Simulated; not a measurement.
# GaFe3, PBE with spin-orbit coupling: a self-consistent calculation at fixed positions

Program: an electronic-structure code (development build), plane waves with its own PAW datasets. The cell is strained, with displaced atoms. It was generated, and needn't be a real material.

## Input

Lengths are in Å, energies in eV and positions fractional. Keys for the starting density, mixing and convergence are left out.

```yaml
crystal:
  lattice:
    - [3.814326, 0.005523, 0.012044]
    - [0.005523, 3.869349, 0.030848]
    - [0.012044, 0.030848, 3.809456]
  atoms:
    - { symbol: Ga, position: [0.025928, 0.988574, 0.993337] }
    - { symbol: Fe, position: [0.010759, 0.507944, 0.517707], spin: 4, spin_axis: [0.99999, 0.00145, 0.00316] }
    - { symbol: Fe, position: [0.491397, 0.997642, 0.518852], spin: 4, spin_axis: [0.99999, 0.00145, 0.00316] }
    - { symbol: Fe, position: [0.509747, 0.530669, 0.972714], spin: 4, spin_axis: [0.99999, 0.00145, 0.00316] }
kpoints:
  mp_grid: { grid: [5, 5, 5], shift: [0.5, 0.0, 0.5] }
magnetization:
  noncollinear: true
  spin_orbit: true
scf:
  occupations: { method: fermi_dirac, width: 0.0116 }
hamiltonian:
  pseudopotentials: { kind: paw_fr }
  xc: pbe
basis:
  ecutwfc: 420
```

## Result

- Free energy: -17225.0010 eV per cell, -4306.2502 eV per atom (its zero depends on the PAW datasets)
- Energy extrapolated to zero smearing: -17225.0006 eV per cell
- Valence electrons: 61
- k-points at the start of the run: 125
- Spin: spinor wavefunctions
- Total spin moment of the cell: about (5.8, 1.3, 3.9) μB

Electrons near each atom are the smooth valence density's integral over a sphere (radii in Å: Ga 1.40, Fe 1.40). The spheres may overlap, only waves up to 11 Å⁻¹ are summed, and the values aren't ionic charges. The spin moments are the program's own, under a smooth weight round each atom that overlaps its neighbours', so an atom can show some of a neighbour's spin and they needn't add up to the total.

| Atom | Electrons | Spin moment (x, y, z), μB |
|---|---|---|
| Ga 1 | 12.24 | -0.07, -0.02, -0.05 |
| Fe 2 | 15.56 | 1.91, 0.43, 1.30 |
| Fe 3 | 15.56 | 1.91, 0.42, 1.30 |
| Fe 4 | 15.57 | 1.90, 0.43, 1.29 |

Long-wave Fourier components of the smooth valence density, as its integral over the cell times exp(-iG·r), in electrons:

| h k l | d, Å | Re | Im |
|---|---|---|---|
| 0 1 0 | 3.869 | -2.46 | 4.07 |
| 1 0 0 | 3.814 | -2.80 | -2.45 |
| 0 0 1 | 3.809 | -2.70 | 5.60 |
| 0 1 1 | 2.736 | -2.28 | 0.59 |
| 1 1 0 | 2.720 | -2.42 | -2.99 |
| 1 -1 0 | 2.712 | -2.45 | -0.81 |
| 1 0 1 | 2.704 | -1.97 | -1.00 |
| 0 1 -1 | 2.693 | -1.33 | 3.31 |
| 1 0 -1 | 2.687 | -2.15 | 2.11 |
| 1 1 1 | 2.230 | 34.9 | -3.70 |
| 1 -1 -1 | 2.217 | 34.6 | -0.08 |
| 1 -1 1 | 2.202 | 34.2 | -0.60 |
| 1 1 -1 | 2.197 | 33.7 | -3.09 |
| 0 2 0 | 1.935 | 30.3 | -2.65 |

This state isn't known to be the ground state.
